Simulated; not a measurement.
# PtNb, a composed functional: a self-consistent calculation at fixed positions

Program: an electronic-structure code (development build), plane waves with its own PAW datasets. The system is an isolated atom, molecule or cluster in a periodic box.

## Input

Lengths are in Å, energies in eV and positions fractional. Keys for the starting density, mixing and convergence are left out.

```yaml
crystal:
  lattice:
    - [10.593828, 0.0, 0.0]
    - [0.0, 9.862512, 0.0]
    - [0.0, 0.0, 13.129807]
  atoms:
    - { symbol: Pt, position: [0.414965131, 0.564701631, 0.329285633], spin: 2.0 }
    - { symbol: Nb, position: [0.585034869, 0.435298369, 0.670714367], spin: 5.0 }
kpoints:
  mp_grid: { grid: [1, 1, 1], shift: [0.0, 0.0, 0.0] }
magnetization:
  spin_polarized: true
scf:
  occupations: { method: fermi_dirac }
hamiltonian:
  pseudopotentials: { kind: paw }
  xc: { exchange: r2scan, correlation: pbe }
basis:
  ecutwfc: 500
```

## Result

- Free energy: -17085.7556 eV per cell, -8542.8778 eV per atom (its zero depends on the PAW datasets)
- Energy extrapolated to zero smearing: -17085.6915 eV per cell
- Valence electrons: 31
- k-points at the start of the run: 1
- Spin: collinear
- Total spin moment of the cell: about 6.5 μB

Electrons near each atom are the smooth valence density's integral over a sphere (radii in Å: Pt 1.40, Nb 1.40). The spheres may overlap, only waves up to 11 Å⁻¹ are summed, and the values aren't ionic charges. The spin moments are the program's own, from other spheres that don't overlap.

| Atom | Electrons | Spin moment, μB |
|---|---|---|
| Pt 1 | 16.51 | 1.69 |
| Nb 2 | 11.05 | 4.39 |

Long-wave Fourier components of the smooth valence density, as its integral over the cell times exp(-iG·r), in electrons:

| h k l | d, Å | Re | Im |
|---|---|---|---|
| 0 0 1 | 13.130 | -14.3 | -4.62 |
| 1 0 0 | 10.594 | -25.3 | -2.71 |
| 0 1 0 | 9.863 | -26.8 | 2.10 |
| 1 0 1 | 8.245 | -1.03 | 5.15 |
| 1 0 -1 | 8.245 | 24.4 | -2.71 |
| 0 1 1 | 7.886 | 22.2 | 3.25 |
| 0 1 -1 | 7.886 | 2.58 | -5.15 |
| 1 1 0 | 7.219 | 27.5 | 0.67 |
| 1 -1 0 | 7.219 | 16.3 | 4.22 |
| 0 0 2 | 6.565 | -14.7 | 4.21 |
| 1 1 1 | 6.326 | -9.73 | -4.81 |
| 1 1 -1 | 6.326 | -15.7 | 4.21 |
| 1 -1 1 | 6.326 | 11.5 | -4.55 |
| 1 -1 -1 | 6.326 | -26.6 | 0.69 |

A later search on this cell and these settings reached a state 5.3 meV per atom lower, so the state above isn't the ground state.
